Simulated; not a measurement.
# Tl6Pt5, PBE: a self-consistent calculation at fixed positions

Program: an electronic-structure code (development build), plane waves with its own PAW datasets. The cell is a crystal's, with a point defect. It was generated, and needn't be a real material.

## Input

Lengths are in Å, energies in eV and positions fractional. Keys for the starting density, mixing and convergence are left out.

```yaml
crystal:
  lattice:
    - [2.865855, 4.930741, -0.015155]
    - [-2.719869, 4.831973, 4.561331]
    - [2.756203, -4.881917, 4.63554]
  atoms:
    - { symbol: Tl, position: [0.540679, 0.739994, 0.248592] }
    - { symbol: Tl, position: [0.514473, 0.266164, 0.7539] }
    - { symbol: Tl, position: [0.505439, 0.00286, 0.032859] }
    - { symbol: Tl, position: [0.503753, 0.50697, 0.467803] }
    - { symbol: Tl, position: [0.001828, 0.755207, 0.231199] }
    - { symbol: Tl, position: [0.01042, 0.268896, 0.775786] }
    - { symbol: Pt, position: [0.020221, 0.034985, 0.968498] }
    - { symbol: Pt, position: [0.013024, 0.472049, 0.474931] }
    - { symbol: Pt, position: [0.36233, 0.426001, 0.117424] }
    - { symbol: Pt, position: [0.646582, 0.074525, 0.407029] }
    - { symbol: Pt, position: [0.653258, 0.609105, 0.899337] }
kpoints:
  mp_grid: { grid: [4, 3, 3], shift: [0.0, 0.0, 0.0] }
magnetization:
  spin_polarized: false
scf:
  occupations: { method: fermi_dirac }
  lower_state_search: "off"
hamiltonian:
  pseudopotentials: { kind: paw }
  xc: pbe
basis:
  ecutwfc: 420
```

## Result

- Free energy: -131269.0918 eV per cell, -11933.5538 eV per atom (its zero depends on the PAW datasets)
- Energy extrapolated to zero smearing: -131269.0214 eV per cell
- Valence electrons: 168
- k-points at the start of the run: 19
- Spin: not polarised

Electrons near each atom are the smooth valence density's integral over a sphere (radii in Å: Tl 1.40, Pt 1.40). The spheres may overlap, only waves up to 11 Å⁻¹ are summed, and the values aren't ionic charges.

| Atom | Electrons |
|---|---|
| Tl 1 | 11.73 |
| Tl 2 | 11.51 |
| Tl 3 | 11.78 |
| Tl 4 | 11.72 |
| Tl 5 | 11.57 |
| Tl 6 | 11.68 |
| Pt 7 | 17.13 |
| Pt 8 | 16.89 |
| Pt 9 | 17.13 |
| Pt 10 | 16.99 |
| Pt 11 | 16.97 |

Long-wave Fourier components of the smooth valence density, as its integral over the cell times exp(-iG·r), in electrons:

| h k l | d, Å | Re | Im |
|---|---|---|---|
| 0 0 1 | 6.687 | 14.9 | -14.2 |
| 0 1 0 | 6.606 | -15.4 | -10.2 |
| 1 0 0 | 4.918 | -17.0 | 12.8 |
| 1 1 -1 | 4.892 | -14.6 | -21.2 |
| 1 0 -1 | 4.859 | 1.62 | -19.5 |
| 1 1 0 | 4.835 | -2.51 | 7.68 |
| 0 1 -1 | 4.808 | -8.00 | 8.28 |
| 0 1 1 | 4.598 | 42.0 | 4.36 |
| 1 0 1 | 3.429 | -8.37 | 1.34 |
| 1 1 -2 | 3.420 | -19.2 | -3.94 |
| 1 -1 0 | 3.415 | 14.6 | 10.8 |
| 1 2 -1 | 3.390 | 7.52 | -25.6 |
| 1 0 -2 | 3.369 | 29.1 | -1.43 |
| 1 1 1 | 3.361 | 32.8 | -9.03 |

This state isn't known to be the ground state.
